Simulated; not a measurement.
# SnTl2As2Se6, r2SCAN: a self-consistent calculation at fixed positions

Program: an electronic-structure code (development build), plane waves with its own PAW datasets. The cell is a known structure type with other elements put in, then strained and with its atoms displaced. It was generated, and needn't be a real material.

## Input

Lengths are in Å, energies in eV and positions fractional. Keys for the starting density, mixing and convergence are left out.

```yaml
crystal:
  lattice:
    - [6.734074, -0.019465, -0.012594]
    - [-3.383894, 5.944689, 0.028608]
    - [-0.013507, 0.027629, 7.341074]
  atoms:
    - { symbol: Sn, position: [0.022802, 0.01643, 0.006433] }
    - { symbol: Tl, position: [0.310454, 0.649057, 0.359963] }
    - { symbol: Tl, position: [0.664607, 0.326788, 0.616131] }
    - { symbol: As, position: [0.334231, 0.703201, 0.953937] }
    - { symbol: As, position: [0.665319, 0.358618, 0.071818] }
    - { symbol: Se, position: [0.188684, 0.303468, 0.770977] }
    - { symbol: Se, position: [0.68584, 0.876486, 0.803081] }
    - { symbol: Se, position: [0.121181, 0.762553, 0.786118] }
    - { symbol: Se, position: [0.794858, 0.666728, 0.2427] }
    - { symbol: Se, position: [0.326993, 0.121609, 0.226513] }
    - { symbol: Se, position: [0.846836, 0.207904, 0.244222] }
kpoints:
  mp_grid: { grid: [3, 3, 3], shift: [0.5, 0.0, 0.5] }
magnetization:
  spin_polarized: false
scf:
  occupations: { method: fermi_dirac }
  lower_state_search: "off"
hamiltonian:
  pseudopotentials: { kind: paw }
  xc: r2scan
basis:
  ecutwfc: 500
```

## Result

- Free energy: -71555.0965 eV per cell, -6505.0088 eV per atom (its zero depends on the PAW datasets)
- Energy extrapolated to zero smearing: -71555.0949 eV per cell
- Valence electrons: 166
- k-points at the start of the run: 14
- Spin: not polarised

Electrons near each atom are the smooth valence density's integral over a sphere (radii in Å: Sn 1.40, Tl 1.40, As 1.40, Se 1.40). The spheres may overlap, only waves up to 11 Å⁻¹ are summed, and the values aren't ionic charges.

| Atom | Electrons |
|---|---|
| Sn 1 | 12.47 |
| Tl 2 | 11.18 |
| Tl 3 | 11.14 |
| As 4 | 14.33 |
| As 5 | 14.30 |
| Se 6 | 15.06 |
| Se 7 | 15.17 |
| Se 8 | 15.36 |
| Se 9 | 15.18 |
| Se 10 | 15.21 |
| Se 11 | 15.12 |

Long-wave Fourier components of the smooth valence density, as its integral over the cell times exp(-iG·r), in electrons:

| h k l | d, Å | Re | Im |
|---|---|---|---|
| 0 0 1 | 7.341 | 35.8 | -4.90 |
| 0 1 0 | 5.935 | 1.69 | -0.27 |
| 1 -1 0 | 5.871 | -1.53 | -4.50 |
| 1 0 0 | 5.843 | 4.42 | 0.44 |
| 0 1 1 | 4.632 | -4.39 | 8.76 |
| 1 -1 -1 | 4.601 | 25.8 | -2.01 |
| 0 1 -1 | 4.598 | 26.7 | 3.44 |
| 1 0 1 | 4.573 | 22.5 | 1.18 |
| 1 0 -1 | 4.570 | -11.3 | -7.22 |
| 1 -1 1 | 4.570 | -10.8 | 1.35 |
| 0 0 2 | 3.670 | -43.4 | 7.08 |
| 1 -2 0 | 3.420 | 23.2 | 11.2 |
| 1 1 0 | 3.403 | 19.6 | -2.73 |
| 2 -1 0 | 3.367 | 19.2 | 3.49 |

This state isn't known to be the ground state.
